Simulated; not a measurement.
# Rb2O6N2, PBE: a self-consistent calculation at fixed positions

Program: an electronic-structure code (development build), plane waves with its own PAW datasets. The cell is strained, with displaced atoms. It was generated, and needn't be a real material.

## Input

Lengths are in Å, energies in eV and positions fractional. Keys for the starting density, mixing and convergence are left out.

```yaml
crystal:
  lattice:
    - [5.585658, 0.01887, 0.015721]
    - [0.017252, 5.124182, 0.020691]
    - [0.01331, 0.019162, 4.707964]
  atoms:
    - { symbol: Rb, position: [0.016544, 0.487235, 0.63358] }
    - { symbol: Rb, position: [0.463138, 0.011498, 0.380666] }
    - { symbol: O, position: [0.013904, 0.991815, 0.270108] }
    - { symbol: O, position: [0.497111, 0.513345, 0.751535] }
    - { symbol: O, position: [0.180859, 0.993673, 0.864196] }
    - { symbol: O, position: [0.817276, 0.962082, 0.872002] }
    - { symbol: O, position: [0.678927, 0.502506, 0.14012] }
    - { symbol: O, position: [0.321103, 0.518425, 0.147121] }
    - { symbol: "N", position: [0.006003, 0.026815, 0.974071] }
    - { symbol: "N", position: [0.491323, 0.481951, 0.98198] }
kpoints:
  mp_grid: { grid: [3, 4, 4], shift: [0.0, 0.0, 0.0] }
magnetization:
  spin_polarized: false
scf:
  occupations: { method: fermi_dirac }
  lower_state_search: "off"
hamiltonian:
  pseudopotentials: { kind: paw }
  xc: pbe
basis:
  ecutwfc: 420
```

## Result

- Free energy: -10698.0242 eV per cell, -1069.8024 eV per atom (its zero depends on the PAW datasets)
- Energy extrapolated to zero smearing: -10698.0241 eV per cell
- Valence electrons: 64
- k-points at the start of the run: 26
- Spin: not polarised

Electrons near each atom are the smooth valence density's integral over a sphere (radii in Å: Rb 1.40, O 0.95, N 1.02). The spheres may overlap, only waves up to 11 Å⁻¹ are summed, and the values aren't ionic charges.

| Atom | Electrons |
|---|---|
| Rb 1 | 7.50 |
| Rb 2 | 7.52 |
| O 3 | 5.75 |
| O 4 | 6.39 |
| O 5 | 6.35 |
| O 6 | 6.08 |
| O 7 | 5.94 |
| O 8 | 6.06 |
| N 9 | 7.12 |
| N 10 | 7.40 |

Long-wave Fourier components of the smooth valence density, as the integral over the cell of the density times exp(-iG·r), in electrons:

| h k l | d, Å | Re | Im |
|---|---|---|---|
| 1 0 0 | 5.585 | 0.03 | -3.15 |
| 0 1 0 | 5.124 | -0.14 | 0.80 |
| 0 0 1 | 4.708 | 12.0 | 0.69 |
| 1 1 0 | 3.788 | 14.0 | -1.20 |
| 1 -1 0 | 3.763 | 15.2 | -0.94 |
| 1 0 1 | 3.610 | -0.96 | 5.27 |
| 1 0 -1 | 3.590 | 0.42 | -2.60 |
| 0 1 1 | 3.481 | -1.12 | -1.04 |
| 0 1 -1 | 3.453 | -0.20 | 2.81 |
| 1 1 1 | 2.966 | 14.5 | -0.30 |
| 1 -1 -1 | 2.943 | 17.2 | -0.62 |
| 1 1 -1 | 2.938 | 15.6 | 1.18 |
| 1 -1 1 | 2.936 | 13.9 | 1.40 |
| 2 0 0 | 2.793 | 9.77 | 0.35 |

This state isn't known to be the ground state.
